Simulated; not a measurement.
# PbBBi3, r2SCAN: a self-consistent calculation at fixed positions

Program: an electronic-structure code (development build), plane waves with its own PAW datasets. The cell is a known structure type with other elements put in, at an estimated volume. It was generated, and needn't be a real material.

## Input

Lengths are in Å, energies in eV and positions fractional. Keys for the starting density, mixing and convergence are left out.

```yaml
crystal:
  lattice:
    - [5.122488, 0.0, 0.0]
    - [0.0, 5.122488, 0.0]
    - [0.0, 0.0, 5.122488]
  atoms:
    - { symbol: Pb, position: [0.0, 0.0, 0.0] }
    - { symbol: B, position: [0.5, 0.5, 0.5] }
    - { symbol: Bi, position: [0.0, 0.5, 0.5] }
    - { symbol: Bi, position: [0.5, 0.0, 0.5] }
    - { symbol: Bi, position: [0.5, 0.5, 0.0] }
kpoints:
  mp_grid: { grid: [4, 4, 4], shift: [0.5, 0.5, 0.5] }
magnetization:
  spin_polarized: false
scf:
  occupations: { method: fermi_dirac, width: 0.1186 }
  lower_state_search: "off"
hamiltonian:
  pseudopotentials: { kind: paw }
  xc: r2scan
basis:
  ecutwfc: 500
```

## Result

- Free energy: -49306.6013 eV per cell, -9861.3203 eV per atom (its zero depends on the PAW datasets)
- Energy extrapolated to zero smearing: -49306.4888 eV per cell
- Valence electrons: 62
- k-points at the start of the run: 4
- Spin: not polarised

Electrons near each atom are the smooth valence density's integral over a sphere (radii in Å: Pb 1.40, B 1.15, Bi 1.40). The spheres may overlap, only waves up to 11 Å⁻¹ are summed, and the values aren't ionic charges.

| Atom | Electrons |
|---|---|
| Pb 1 | 11.91 |
| B 2 | 2.52 |
| Bi 3 | 12.80 |
| Bi 4 | 12.80 |
| Bi 5 | 12.80 |

Long-wave Fourier components of the smooth valence density, as its integral over the cell times exp(-iG·r), in electrons:

| h k l | d, Å | Re | Im |
|---|---|---|---|
| 0 0 1 | 5.122 | -3.05 | 0.00 |
| 0 1 0 | 5.122 | -3.05 | 0.00 |
| 1 0 0 | 5.122 | -3.05 | 0.00 |
| 0 1 1 | 3.622 | 1.18 | 0.00 |
| 0 1 -1 | 3.622 | 1.18 | 0.00 |
| 1 0 1 | 3.622 | 1.18 | 0.00 |
| 1 0 -1 | 3.622 | 1.18 | 0.00 |
| 1 1 0 | 3.622 | 1.18 | 0.00 |
| 1 -1 0 | 3.622 | 1.18 | 0.00 |
| 1 1 1 | 2.958 | 29.3 | 0.00 |
| 1 1 -1 | 2.958 | 29.3 | 0.00 |
| 1 -1 1 | 2.958 | 29.3 | 0.00 |
| 1 -1 -1 | 2.958 | 29.3 | 0.00 |
| 0 0 2 | 2.561 | 26.7 | 0.00 |

This state isn't known to be the ground state.
